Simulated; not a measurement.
# AlRu3, PBEsol: a self-consistent calculation at fixed positions

Program: an electronic-structure code (development build), plane waves with its own PAW datasets. The cell is a known structure type with other elements put in, at an estimated volume. It was generated, and needn't be a real material.

## Input

Lengths are in Å, energies in eV and positions fractional. Keys for the starting density, mixing and convergence are left out.

```yaml
crystal:
  lattice:
    - [0.0, 4.189653, 0.0]
    - [4.189653, 0.0, 0.0]
    - [2.094827, 2.094827, -4.059171]
  atoms:
    - { symbol: Al, position: [0.0, 0.0, 0.0] }
    - { symbol: Ru, position: [0.5, 0.5, 0.0] }
    - { symbol: Ru, position: [0.25, 0.75, 0.5] }
    - { symbol: Ru, position: [0.75, 0.25, 0.5] }
kpoints:
  mp_grid: { grid: [5, 5, 5], shift: [0.0, 0.0, 0.0] }
magnetization:
  spin_polarized: false
scf:
  occupations: { method: fermi_dirac, width: 0.0262 }
  lower_state_search: "off"
hamiltonian:
  pseudopotentials: { kind: paw }
  xc: pbesol
basis:
  ecutwfc: 420
```

## Result

- Free energy: -17971.6623 eV per cell, -4492.9156 eV per atom (its zero depends on the PAW datasets)
- Energy extrapolated to zero smearing: -17971.6467 eV per cell
- Valence electrons: 51
- k-points at the start of the run: 18
- Spin: not polarised

Electrons near each atom are the smooth valence density's integral over a sphere (radii in Å: Al 1.40, Ru 1.40). The spheres may overlap, only waves up to 11 Å⁻¹ are summed, and the values aren't ionic charges.

| Atom | Electrons |
|---|---|
| Al 1 | 1.93 |
| Ru 2 | 14.79 |
| Ru 3 | 14.80 |
| Ru 4 | 14.80 |

Long-wave Fourier components of the smooth valence density, as its integral over the cell times exp(-iG·r), in electrons:

| h k l | d, Å | Re | Im |
|---|---|---|---|
| 0 0 1 | 4.059 | -10.8 | 0.00 |
| 0 1 0 | 3.723 | -10.4 | 0.00 |
| 0 1 1 | 3.723 | -10.4 | 0.00 |
| 1 0 0 | 3.723 | -10.4 | 0.00 |
| 1 0 1 | 3.723 | -10.4 | 0.00 |
| 1 1 1 | 2.962 | -9.08 | 0.00 |
| 1 -1 0 | 2.962 | -9.08 | 0.00 |
| 1 1 0 | 2.393 | 22.4 | 0.00 |
| 1 -1 -1 | 2.393 | 22.4 | 0.00 |
| 1 1 2 | 2.393 | 22.4 | 0.00 |
| 1 -1 1 | 2.393 | 22.4 | 0.00 |
| 0 1 -1 | 2.273 | -6.99 | 0.00 |
| 1 0 -1 | 2.273 | -6.99 | 0.00 |
| 0 1 2 | 2.273 | -6.99 | 0.00 |

This state isn't known to be the ground state.
